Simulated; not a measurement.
# Cl4Co, a composed functional +U: a self-consistent calculation at fixed positions

Program: an electronic-structure code (development build), plane waves with its own PAW datasets. The cell is a known structure type with other elements put in, at an estimated volume. It was generated, and needn't be a real material.

## Input

Lengths are in Å, energies in eV and positions fractional. Keys for the starting density, mixing and convergence are left out.

```yaml
crystal:
  lattice:
    - [3.97553953, 4.17459239, 0.0]
    - [3.97553953, -4.17459239, 0.0]
    - [0.0, 0.0, -3.56991278]
  atoms:
    - { symbol: Cl, position: [0.1894, 0.8106, 0.5] }
    - { symbol: Cl, position: [0.8106, 0.1894, 0.5] }
    - { symbol: Co, position: [0.0, 0.0, 0.0] }
    - { symbol: Cl, position: [0.2852, 0.2852, 0.0] }
    - { symbol: Cl, position: [0.7148, 0.7148, 0.0] }
kpoints:
  mp_grid: { grid: [3, 3, 5], shift: [0.0, 0.0, 0.5] }
magnetization:
  spin_polarized: false
scf:
  occupations: { method: fermi_dirac, width: 0.1202 }
  lower_state_search: "off"
hamiltonian:
  pseudopotentials: { kind: paw }
  xc: { exchange: r2scan, correlation: pbesol }
  hubbard:
    projectors: all-electron-ortho-atomic
    sites: [{ species: Co, l: d, u_eff: 4.42 }]
basis:
  ecutwfc: 500
```

## Result

- Free energy: -9482.1014 eV per cell, -1896.4203 eV per atom (its zero depends on the PAW datasets)
- Energy extrapolated to zero smearing: -9481.9737 eV per cell
- Valence electrons: 45
- k-points at the start of the run: 12
- Spin: not polarised

Electrons near each atom are the smooth valence density's integral over a sphere (radii in Å: Cl 1.28, Co 1.39). The spheres may overlap, only waves up to 11 Å⁻¹ are summed, and the values aren't ionic charges.

| Atom | Electrons |
|---|---|
| Cl 1 | 6.15 |
| Cl 2 | 6.15 |
| Co 3 | 16.45 |
| Cl 4 | 6.09 |
| Cl 5 | 6.09 |

Eigenvalues of the Hubbard occupation matrices (for one spin):

- Co 3 3d: 0.31 0.38 0.99 1.00 1.00

Long-wave Fourier components of the smooth valence density, as its integral over the cell times exp(-iG·r), in electrons:

| h k l | d, Å | Re | Im |
|---|---|---|---|
| 0 1 0 | 5.758 | 17.0 | 0.00 |
| 1 0 0 | 5.758 | 17.0 | 0.00 |
| 1 -1 0 | 4.175 | 16.8 | 0.00 |
| 1 1 0 | 3.975 | 14.5 | 0.00 |
| 0 0 1 | 3.570 | 13.3 | 0.00 |
| 0 1 1 | 3.034 | 8.34 | 0.00 |
| 0 1 -1 | 3.034 | 8.34 | 0.00 |
| 1 0 1 | 3.034 | 8.34 | 0.00 |
| 1 0 -1 | 3.034 | 8.34 | 0.00 |
| 0 2 0 | 2.879 | 1.66 | 0.00 |
| 2 0 0 | 2.879 | 1.66 | 0.00 |
| 1 -1 1 | 2.713 | 21.9 | 0.00 |
| 1 -1 -1 | 2.713 | 21.9 | 0.00 |
| 1 1 1 | 2.656 | 0.75 | 0.00 |

This state isn't known to be the ground state.
